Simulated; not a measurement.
# Cs2Co2Cl6, HSE06: a self-consistent calculation at fixed positions

Program: an electronic-structure code (development build), plane waves with its own PAW datasets. The cell is strained, with displaced atoms. It was generated, and needn't be a real material.

## Input

Lengths are in Å, energies in eV and positions fractional. Keys for the starting density, mixing and convergence are left out.

```yaml
crystal:
  lattice:
    - [7.201153, 0.060833, 0.029765]
    - [-3.547894, 6.287987, 0.006204]
    - [0.024928, 0.020392, 6.087387]
  atoms:
    - { symbol: Cs, position: [0.266673, 0.621368, 0.734521] }
    - { symbol: Cs, position: [0.689801, 0.341257, 0.172588] }
    - { symbol: Co, position: [0.996399, 0.981469, 0.006237] }
    - { symbol: Co, position: [0.991911, 0.014403, 0.519852] }
    - { symbol: Cl, position: [0.172712, 0.841809, 0.279313] }
    - { symbol: Cl, position: [0.334261, 0.146614, 0.741534] }
    - { symbol: Cl, position: [0.119478, 0.270071, 0.229759] }
    - { symbol: Cl, position: [0.814666, 0.157678, 0.716291] }
    - { symbol: Cl, position: [0.655282, 0.824297, 0.21393] }
    - { symbol: Cl, position: [0.844213, 0.722927, 0.753757] }
kpoints:
  mp_grid: { grid: [2, 2, 2], shift: [0, 0, 0] }
magnetization:
  spin_polarized: false
scf:
  occupations: { method: fermi_dirac }
hamiltonian:
  pseudopotentials: { kind: paw }
  xc: hse06
basis:
  ecutwfc: 420
```

## Result

The hybrid ran on the mesh above. Its free energy and density were then corrected to a 3×3×3 mesh, by adding the change that a PBE run showed between the two meshes.

- Free energy: -28091.1130 eV per cell, -2809.1113 eV per atom (its zero depends on the PAW datasets)
- Valence electrons: 94
- k-points at the start of the run: 8
- Spin: not polarised

Electrons near each atom are the smooth valence density's integral over a sphere (radii in Å: Cs 1.40, Co 1.39, Cl 1.28). The spheres may overlap, only waves up to 11 Å⁻¹ are summed, and the values aren't ionic charges.

| Atom | Electrons |
|---|---|
| Cs 1 | 6.70 |
| Cs 2 | 6.70 |
| Co 3 | 16.28 |
| Co 4 | 16.25 |
| Cl 5 | 6.20 |
| Cl 6 | 6.19 |
| Cl 7 | 6.27 |
| Cl 8 | 6.23 |
| Cl 9 | 6.19 |
| Cl 10 | 6.29 |

Long-wave Fourier components of the smooth valence density, as its integral over the cell times exp(-iG·r), in electrons:

| h k l | d, Å | Re | Im |
|---|---|---|---|
| 0 1 0 | 6.318 | 33.8 | -0.02 |
| 1 0 0 | 6.301 | 34.4 | 1.59 |
| 1 -1 0 | 6.211 | 29.7 | 0.77 |
| 0 0 1 | 6.087 | 2.14 | 2.16 |
| 1 0 1 | 4.401 | -0.42 | 4.44 |
| 0 1 1 | 4.398 | -1.87 | 2.06 |
| 0 1 -1 | 4.369 | -1.60 | 0.84 |
| 1 -1 1 | 4.356 | 1.15 | -3.40 |
| 1 0 -1 | 4.355 | -2.69 | 1.64 |
| 1 -1 -1 | 4.339 | 1.05 | -4.74 |
| 1 1 0 | 3.662 | 26.8 | 1.48 |
| 1 -2 0 | 3.609 | 26.9 | -2.63 |
| 2 -1 0 | 3.600 | 25.1 | 4.10 |
| 0 2 0 | 3.159 | 10.3 | -0.55 |

This state isn't known to be the ground state.
